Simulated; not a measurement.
# In2Rh2La2, r2SCAN: a self-consistent calculation at fixed positions

Program: an electronic-structure code (development build), plane waves with its own PAW datasets. The cell is a known structure type with other elements put in, at an estimated volume. It was generated, and needn't be a real material.

## Input

Lengths are in Å, energies in eV and positions fractional. Keys for the starting density, mixing and convergence are left out.

```yaml
crystal:
  lattice:
    - [0.0, 4.337505, 0.0]
    - [4.337505, 0.0, 0.0]
    - [2.168753, 2.168753, -7.743695]
  atoms:
    - { symbol: In, position: [0.0, 0.0, 0.0] }
    - { symbol: In, position: [0.75, 0.25, 0.5] }
    - { symbol: Rh, position: [0.16511, 0.16511, 0.66978] }
    - { symbol: Rh, position: [0.91511, 0.41511, 0.16978] }
    - { symbol: La, position: [0.5808, 0.5808, 0.8384] }
    - { symbol: La, position: [0.3308, 0.8308, 0.3384] }
kpoints:
  mp_grid: { grid: [4, 4, 3], shift: [0.0, 0.0, 0.5] }
magnetization:
  spin_polarized: false
scf:
  occupations: { method: fermi_dirac }
  lower_state_search: "off"
hamiltonian:
  pseudopotentials: { kind: paw }
  xc: r2scan
basis:
  ecutwfc: 500
```

## Result

- Free energy: -36587.0074 eV per cell, -6097.8346 eV per atom (its zero depends on the PAW datasets)
- Energy extrapolated to zero smearing: -36586.9285 eV per cell
- Valence electrons: 82
- k-points at the start of the run: 17
- Spin: not polarised

Electrons near each atom are the smooth valence density's integral over a sphere (radii in Å: In 1.40, Rh 1.40, La 1.40). The spheres may overlap, only waves up to 11 Å⁻¹ are summed, and the values aren't ionic charges.

| Atom | Electrons |
|---|---|
| In 1 | 11.84 |
| In 2 | 11.84 |
| Rh 3 | 16.40 |
| Rh 4 | 16.40 |
| La 5 | 8.15 |
| La 6 | 8.15 |

Long-wave Fourier components of the smooth valence density, as its integral over the cell times exp(-iG·r), in electrons:

| h k l | d, Å | Re | Im |
|---|---|---|---|
| 0 1 0 | 4.177 | 2.46 | -19.5 |
| 0 1 1 | 4.177 | 2.46 | 19.5 |
| 1 0 0 | 4.177 | 19.5 | 2.46 |
| 1 0 1 | 4.177 | 19.5 | -2.46 |
| 0 0 2 | 3.872 | -0.47 | -11.6 |
| 1 0 2 | 3.321 | 0.65 | -7.97 |
| 0 1 2 | 3.321 | -7.97 | -0.65 |
| 0 1 -1 | 3.321 | -7.97 | 0.65 |
| 1 0 -1 | 3.321 | 0.65 | 7.97 |
| 1 -1 1 | 2.852 | 8.34 | 24.1 |
| 1 -1 -1 | 2.852 | 8.34 | -24.1 |
| 1 1 0 | 2.852 | 8.34 | -24.1 |
| 1 1 2 | 2.852 | 8.34 | 24.1 |
| 0 1 3 | 2.521 | 22.4 | 3.20 |

This state isn't known to be the ground state.
